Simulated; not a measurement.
# ScCu, RPBE +U: a self-consistent calculation at fixed positions

Program: an electronic-structure code (development build), plane waves with its own PAW datasets. The cell matches entry 1523972 of the Crystallography Open Database, at 1.003 times its volume per atom.

## Input

Lengths are in Å, energies in eV and positions fractional. Keys for the starting density, mixing and convergence are left out.

```yaml
crystal:
  lattice:
    - [3.259668, 0.0, 0.0]
    - [0.0, 3.259668, 0.0]
    - [0.0, 0.0, 3.259668]
  atoms:
    - { symbol: Sc, position: [0.5, 0.5, 0.5] }
    - { symbol: Cu, position: [0.0, 0.0, 0.0] }
kpoints:
  mp_grid: { grid: [6, 6, 6], shift: [0.5, 0.5, 0.5] }
magnetization:
  spin_polarized: false
scf:
  occupations: { method: fermi_dirac, width: 0.0174 }
  lower_state_search: "off"
hamiltonian:
  pseudopotentials: { kind: paw }
  xc: rpbe
  hubbard:
    projectors: all-electron-ortho-atomic
    sites: [{ species: Cu, l: d, u_eff: 3.07 }]
basis:
  ecutwfc: 420
```

## Result

- Free energy: -8770.6400 eV per cell, -4385.3200 eV per atom (its zero depends on the PAW datasets)
- Energy extrapolated to zero smearing: -8770.6367 eV per cell
- Valence electrons: 30
- k-points at the start of the run: 10
- Spin: not polarised

Electrons near each atom are the smooth valence density's integral over a sphere (radii in Å: Sc 1.40, Cu 1.40). The spheres may overlap, only waves up to 11 Å⁻¹ are summed, and the values aren't ionic charges.

| Atom | Electrons |
|---|---|
| Sc 1 | 9.54 |
| Cu 2 | 18.53 |

Eigenvalues of the Hubbard occupation matrices (for one spin):

- Cu 2 3d: 0.97 0.97 0.97 0.98 0.98

Long-wave Fourier components of the smooth valence density, as its integral over the cell times exp(-iG·r), in electrons:

| h k l | d, Å | Re | Im |
|---|---|---|---|
| 0 0 1 | 3.260 | 8.43 | 0.00 |
| 0 1 0 | 3.260 | 8.43 | 0.00 |
| 1 0 0 | 3.260 | 8.43 | 0.00 |
| 0 1 1 | 2.305 | 17.4 | 0.00 |
| 0 1 -1 | 2.305 | 17.4 | 0.00 |
| 1 0 1 | 2.305 | 17.4 | 0.00 |
| 1 0 -1 | 2.305 | 17.4 | 0.00 |
| 1 1 0 | 2.305 | 17.4 | 0.00 |
| 1 -1 0 | 2.305 | 17.4 | 0.00 |
| 1 1 1 | 1.882 | 6.96 | 0.00 |
| 1 1 -1 | 1.882 | 6.96 | 0.00 |
| 1 -1 1 | 1.882 | 6.96 | 0.00 |
| 1 -1 -1 | 1.882 | 6.96 | 0.00 |
| 0 0 2 | 1.630 | 12.3 | 0.00 |

This state isn't known to be the ground state.
